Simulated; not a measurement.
# TeCe2O2, LDA +U: a self-consistent calculation at fixed positions

Program: an electronic-structure code (development build), plane waves with its own PAW datasets. The cell matches entry 2106027 of the Crystallography Open Database, at 1.044 times its volume per atom.

## Input

Lengths are in Å, energies in eV and positions fractional. Keys for the starting density, mixing and convergence are left out.

```yaml
crystal:
  lattice:
    - [0.0, 4.129142, 0.0]
    - [4.129142, 0.0, 0.0]
    - [2.064571, 2.064571, -6.544952]
  atoms:
    - { symbol: Te, position: [0.0, 0.0, 0.0] }
    - { symbol: Ce, position: [0.344, 0.344, 0.312], spin: 1.0 }
    - { symbol: Ce, position: [0.656, 0.656, 0.688], spin: -1.0 }
    - { symbol: O, position: [0.25, 0.75, 0.5] }
    - { symbol: O, position: [0.75, 0.25, 0.5] }
kpoints:
  mp_grid: { grid: [5, 5, 3], shift: [0.0, 0.0, 0.0] }
magnetization:
  spin_polarized: true
scf:
  occupations: { method: fermi_dirac, width: 0.0109 }
hamiltonian:
  pseudopotentials: { kind: paw }
  xc: lda
  hubbard:
    projectors: all-electron-ortho-atomic
    sites: [{ species: Ce, l: f, u_eff: 6.42 }]
    double_counting: amf
basis:
  ecutwfc: 420
```

## Result

- Free energy: -20746.3488 eV per cell, -4149.2698 eV per atom (its zero depends on the PAW datasets)
- Energy extrapolated to zero smearing: -20746.3488 eV per cell
- Valence electrons: 52
- k-points at the start of the run: 38 (the crystal's symmetry wasn't imposed)
- Spin: collinear
- Total spin moment of the cell: about 0.0 μB

Electrons near each atom are the smooth valence density's integral over a sphere (radii in Å: Te 1.40, Ce 1.40, O 0.95). The spheres may overlap, only waves up to 11 Å⁻¹ are summed, and the values aren't ionic charges. The spin moments are the program's own, from other spheres that don't overlap.

| Atom | Electrons | Spin moment, μB |
|---|---|---|
| Te 1 | 14.19 | 0.00 |
| Ce 2 | 9.32 | 0.91 |
| Ce 3 | 9.32 | -0.91 |
| O 4 | 5.64 | 0.00 |
| O 5 | 5.64 | 0.00 |

Long-wave Fourier components of the smooth valence density, as its integral over the cell times exp(-iG·r), in electrons:

| h k l | d, Å | Re | Im |
|---|---|---|---|
| 0 0 1 | 6.545 | -4.56 | 0.00 |
| 0 1 0 | 3.938 | 4.24 | 0.00 |
| 0 1 1 | 3.938 | 4.24 | 0.00 |
| 1 0 0 | 3.938 | 4.24 | 0.00 |
| 1 0 1 | 3.938 | 4.24 | 0.00 |
| 0 0 2 | 3.272 | 12.2 | 0.00 |
| 0 1 2 | 2.999 | 18.5 | 0.00 |
| 0 1 -1 | 2.999 | 18.5 | 0.00 |
| 1 0 2 | 2.999 | 18.5 | 0.00 |
| 1 0 -1 | 2.999 | 18.5 | 0.00 |
| 1 1 1 | 2.920 | 9.11 | 0.00 |
| 1 -1 0 | 2.920 | 9.11 | 0.00 |
| 1 1 0 | 2.666 | 13.8 | 0.00 |
| 1 1 2 | 2.666 | 13.8 | 0.00 |

This state isn't known to be the ground state. An open f shell has many self-consistent states, and a run often ends in a higher one.
